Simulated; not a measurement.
# YOs2Si2, PBE: a self-consistent calculation at fixed positions

Program: an electronic-structure code (development build), plane waves with its own PAW datasets. The cell is disordered. It was generated, and needn't be a real material.

## Input

Lengths are in Å, energies in eV and positions fractional. Keys for the starting density, mixing and convergence are left out.

```yaml
crystal:
  lattice:
    - [5.12709, 0.063417, 0.331068]
    - [1.146578, 4.657039, 0.869238]
    - [-0.056818, -0.518177, 3.485965]
  atoms:
    - { symbol: "Y", position: [0.908732, 0.832612, 0.486497] }
    - { symbol: Os, position: [0.360205, 0.686722, 0.960228] }
    - { symbol: Os, position: [0.502677, 0.147143, 0.001218] }
    - { symbol: Si, position: [0.641545, 0.431572, 0.454762] }
    - { symbol: Si, position: [0.053241, 0.276515, 0.766734] }
kpoints:
  mp_grid: { grid: [4, 4, 5], shift: [0.0, 0.5, 0.0] }
magnetization:
  spin_polarized: false
scf:
  occupations: { method: fermi_dirac }
  lower_state_search: "off"
hamiltonian:
  pseudopotentials: { kind: paw }
  xc: pbe
basis:
  ecutwfc: 420
```

## Result

- Free energy: -27888.0327 eV per cell, -5577.6065 eV per atom (its zero depends on the PAW datasets)
- Energy extrapolated to zero smearing: -27887.9792 eV per cell
- Valence electrons: 51
- k-points at the start of the run: 40
- Spin: not polarised

Electrons near each atom are the smooth valence density's integral over a sphere (radii in Å: Y 1.40, Os 1.40, Si 1.40). The spheres may overlap, only waves up to 11 Å⁻¹ are summed, and the values aren't ionic charges.

| Atom | Electrons |
|---|---|
| Y 1 | 9.27 |
| Os 2 | 15.07 |
| Os 3 | 15.15 |
| Si 4 | 4.07 |
| Si 5 | 3.46 |

Long-wave Fourier components of the smooth valence density, as its integral over the cell times exp(-iG·r), in electrons:

| h k l | d, Å | Re | Im |
|---|---|---|---|
| 1 0 0 | 4.960 | -13.5 | -4.11 |
| 0 1 0 | 4.708 | 4.04 | 5.04 |
| 1 1 0 | 3.961 | 4.65 | 10.4 |
| 0 0 1 | 3.520 | 13.1 | 3.17 |
| 1 -1 0 | 3.046 | -4.68 | -1.54 |
| 1 0 1 | 2.925 | -15.5 | -10.6 |
| 0 1 1 | 2.848 | -0.61 | -4.16 |
| 1 0 -1 | 2.820 | -19.6 | -8.96 |
| 0 1 -1 | 2.791 | 1.13 | -2.16 |
| 1 1 1 | 2.697 | 3.86 | 1.38 |
| 1 1 -1 | 2.570 | 0.83 | -1.41 |
| 2 0 0 | 2.480 | 7.92 | 9.77 |
| 2 1 0 | 2.472 | -4.79 | -6.34 |
| 1 2 0 | 2.376 | -2.75 | 15.2 |

This state isn't known to be the ground state.
